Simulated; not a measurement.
# Rh3Th, a composed functional: a self-consistent calculation at fixed positions

Program: an electronic-structure code (development build), plane waves with its own PAW datasets. The cell is strained, with displaced atoms. It was generated, and needn't be a real material.

## Input

Lengths are in Å, energies in eV and positions fractional. Keys for the starting density, mixing and convergence are left out.

```yaml
crystal:
  lattice:
    - [4.202183, 0.010905, -0.013118]
    - [0.010905, 4.314362, -0.008881]
    - [-0.013118, -0.008881, 4.398137]
  atoms:
    - { symbol: Rh, position: [0.970424, 0.487391, 0.515232] }
    - { symbol: Rh, position: [0.496658, 0.006559, 0.491142] }
    - { symbol: Rh, position: [0.514074, 0.492609, 0.9945] }
    - { symbol: Th, position: [0.016351, 0.981622, 0.995563] }
kpoints:
  mp_grid: { grid: [4, 4, 4], shift: [0.0, 0.0, 0.5] }
magnetization:
  spin_polarized: false
scf:
  occupations: { method: cold, width: 0.0912 }
  lower_state_search: "off"
hamiltonian:
  pseudopotentials: { kind: paw }
  xc:
    exchange: { pbe: { weight: 1.0, kappa: 0.947, mu: 0.1604 } }
    correlation: lda
basis:
  ecutwfc: 420
```

## Result

- Free energy: -32457.7506 eV per cell, -8114.4377 eV per atom (its zero depends on the PAW datasets)
- Energy extrapolated to zero smearing: -32457.7478 eV per cell
- Valence electrons: 63
- k-points at the start of the run: 32
- Spin: not polarised

Electrons near each atom are the smooth valence density's integral over a sphere (radii in Å: Rh 1.40, Th 1.40). The spheres may overlap, only waves up to 11 Å⁻¹ are summed, and the values aren't ionic charges.

| Atom | Electrons |
|---|---|
| Rh 1 | 16.12 |
| Rh 2 | 16.13 |
| Rh 3 | 16.16 |
| Th 4 | 8.65 |

Long-wave Fourier components of the smooth valence density, as its integral over the cell times exp(-iG·r), in electrons:

| h k l | d, Å | Re | Im |
|---|---|---|---|
| 0 0 1 | 4.398 | -6.73 | 1.21 |
| 0 1 0 | 4.314 | -6.80 | -1.47 |
| 1 0 0 | 4.202 | -7.05 | 2.68 |
| 0 1 -1 | 3.086 | -7.06 | 3.22 |
| 0 1 1 | 3.074 | -6.93 | -0.65 |
| 1 0 -1 | 3.047 | -6.44 | -2.59 |
| 1 0 1 | 3.029 | -6.89 | 0.17 |
| 1 1 0 | 3.018 | -6.51 | -3.02 |
| 1 -1 0 | 3.003 | -6.98 | -4.10 |
| 1 1 -1 | 2.497 | 28.7 | 1.76 |
| 1 -1 -1 | 2.482 | 28.7 | -0.24 |
| 1 1 1 | 2.480 | 28.9 | 1.84 |
| 1 -1 1 | 2.478 | 28.9 | -0.20 |
| 0 0 2 | 2.199 | 24.4 | 0.02 |

This state isn't known to be the ground state.
